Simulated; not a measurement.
# C2Cl6F6Ge2, PBEsol: a self-consistent calculation at fixed positions

Program: an electronic-structure code (development build), plane waves with its own PAW datasets. The cell is a known structure type with other elements put in, at an estimated volume. It was generated, and needn't be a real material.

## Input

Lengths are in Å, energies in eV and positions fractional. Keys for the starting density, mixing and convergence are left out.

```yaml
crystal:
  lattice:
    - [5.817707, 4.688041, 0.0]
    - [5.817707, -4.688041, 0.0]
    - [0.295282, 0.0, -6.215394]
  atoms:
    - { symbol: C, position: [0.3542, 0.3542, 0.2408] }
    - { symbol: C, position: [0.6458, 0.6458, 0.7592] }
    - { symbol: Cl, position: [0.3005, 0.9488, 0.19383] }
    - { symbol: Cl, position: [0.0512, 0.6995, 0.80617] }
    - { symbol: Cl, position: [0.6995, 0.0512, 0.80617] }
    - { symbol: Cl, position: [0.9488, 0.3005, 0.19383] }
    - { symbol: F, position: [0.37036, 0.37036, 0.0265] }
    - { symbol: F, position: [0.62964, 0.62964, 0.9735] }
    - { symbol: Cl, position: [0.17275, 0.17275, 0.6389] }
    - { symbol: Cl, position: [0.82725, 0.82725, 0.3611] }
    - { symbol: Ge, position: [0.19175, 0.19175, 0.31805] }
    - { symbol: Ge, position: [0.80825, 0.80825, 0.68195] }
    - { symbol: F, position: [0.52016, 0.29056, 0.3157] }
    - { symbol: F, position: [0.70944, 0.47984, 0.6843] }
    - { symbol: F, position: [0.47984, 0.70944, 0.6843] }
    - { symbol: F, position: [0.29056, 0.52016, 0.3157] }
kpoints:
  mp_grid: { grid: [3, 3, 3], shift: [0.5, 0.5, 0.5] }
magnetization:
  spin_polarized: false
scf:
  occupations: { method: fermi_dirac }
  lower_state_search: "off"
hamiltonian:
  pseudopotentials: { kind: paw }
  xc: pbesol
basis:
  ecutwfc: 420
```

## Result

- Free energy: -20169.8412 eV per cell, -1260.6151 eV per atom (its zero depends on the PAW datasets)
- Energy extrapolated to zero smearing: -20169.8412 eV per cell
- Valence electrons: 120
- k-points at the start of the run: 10
- Spin: not polarised

Electrons near each atom are the smooth valence density's integral over a sphere (radii in Å: C 1.06, Cl 1.28, F 0.96, Ge 1.40). The spheres may overlap, only waves up to 11 Å⁻¹ are summed, and the values aren't ionic charges.

| Atom | Electrons |
|---|---|
| C 1 | 5.78 |
| C 2 | 5.78 |
| Cl 3 | 6.36 |
| Cl 4 | 6.36 |
| Cl 5 | 6.36 |
| Cl 6 | 6.36 |
| F 7 | 6.86 |
| F 8 | 6.86 |
| Cl 9 | 6.36 |
| Cl 10 | 6.36 |
| Ge 11 | 14.38 |
| Ge 12 | 14.38 |
| F 13 | 6.87 |
| F 14 | 6.87 |
| F 15 | 6.87 |
| F 16 | 6.87 |

Long-wave Fourier components of the smooth valence density, as its integral over the cell times exp(-iG·r), in electrons:

| h k l | d, Å | Re | Im |
|---|---|---|---|
| 0 1 0 | 7.298 | -7.17 | 0.00 |
| 1 0 0 | 7.298 | -7.17 | 0.00 |
| 0 0 1 | 6.215 | -7.01 | 0.00 |
| 1 1 0 | 5.811 | -17.4 | 0.00 |
| 0 1 1 | 4.803 | -41.6 | 0.00 |
| 1 0 1 | 4.803 | -41.6 | 0.00 |
| 1 -1 0 | 4.688 | 42.6 | 0.00 |
| 0 1 -1 | 4.664 | 27.9 | 0.00 |
| 1 0 -1 | 4.664 | 27.9 | 0.00 |
| 1 1 1 | 4.349 | 8.30 | 0.00 |
| 1 1 -1 | 4.148 | 3.57 | 0.00 |
| 1 -1 1 | 3.743 | -7.47 | 0.00 |
| 1 -1 -1 | 3.743 | -7.47 | 0.00 |
| 0 2 0 | 3.649 | -21.5 | 0.00 |

This state isn't known to be the ground state.
